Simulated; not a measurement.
# Nd2O2Cl2, PBE: a self-consistent calculation at fixed positions

Program: an electronic-structure code (development build), plane waves with its own PAW datasets. The cell is strained, with displaced atoms. It was generated, and needn't be a real material.

## Input

Lengths are in Å, energies in eV and positions fractional. Keys for the starting density, mixing and convergence are left out.

```yaml
crystal:
  lattice:
    - [4.06184, 0.002414, -0.001648]
    - [0.002414, 4.059928, 0.002388]
    - [-0.002782, 0.004031, 6.858235]
  atoms:
    - { symbol: Nd, position: [0.998178, 0.522775, 0.158834] }
    - { symbol: Nd, position: [0.523922, 0.972001, 0.796787] }
    - { symbol: O, position: [0.009915, 0.992821, 0.002572] }
    - { symbol: O, position: [0.526018, 0.523874, 0.009383] }
    - { symbol: Cl, position: [0.019763, 0.508, 0.616822] }
    - { symbol: Cl, position: [0.501638, 0.997002, 0.382881] }
kpoints:
  mp_grid: { grid: [5, 5, 3], shift: [0.5, 0.5, 0.5] }
magnetization:
  spin_polarized: false
scf:
  occupations: { method: fermi_dirac }
  lower_state_search: "off"
hamiltonian:
  pseudopotentials: { kind: paw }
  xc: pbe
basis:
  ecutwfc: 420
```

## Result

- Free energy: -17965.1220 eV per cell, -2994.1870 eV per atom (its zero depends on the PAW datasets)
- Energy extrapolated to zero smearing: -17964.5079 eV per cell
- Valence electrons: 54
- k-points at the start of the run: 38
- Spin: not polarised

Electrons near each atom are the smooth valence density's integral over a sphere (radii in Å: Nd 1.40, O 0.95, Cl 1.28). The spheres may overlap, only waves up to 11 Å⁻¹ are summed, and the values aren't ionic charges.

| Atom | Electrons |
|---|---|
| Nd 1 | 11.63 |
| Nd 2 | 11.47 |
| O 3 | 5.67 |
| O 4 | 5.69 |
| Cl 5 | 6.24 |
| Cl 6 | 6.25 |

Long-wave Fourier components of the smooth valence density, as its integral over the cell times exp(-iG·r), in electrons:

| h k l | d, Å | Re | Im |
|---|---|---|---|
| 0 0 1 | 6.858 | 12.1 | 0.89 |
| 1 0 0 | 4.062 | 0.09 | 1.41 |
| 0 1 0 | 4.060 | 0.05 | 4.19 |
| 1 0 -1 | 3.496 | 2.71 | 9.19 |
| 0 1 1 | 3.495 | -2.33 | 10.0 |
| 1 0 1 | 3.494 | 1.48 | -6.69 |
| 0 1 -1 | 3.492 | -1.49 | -6.50 |
| 0 0 2 | 3.429 | 1.22 | -3.44 |
| 1 1 0 | 2.873 | -10.4 | -0.24 |
| 1 -1 0 | 2.870 | -9.83 | 0.85 |
| 1 1 1 | 2.650 | 8.10 | -2.34 |
| 1 1 -1 | 2.650 | 7.47 | -0.37 |
| 1 -1 -1 | 2.649 | 10.6 | 0.09 |
| 1 -1 1 | 2.646 | 5.57 | -1.43 |

This state isn't known to be the ground state.
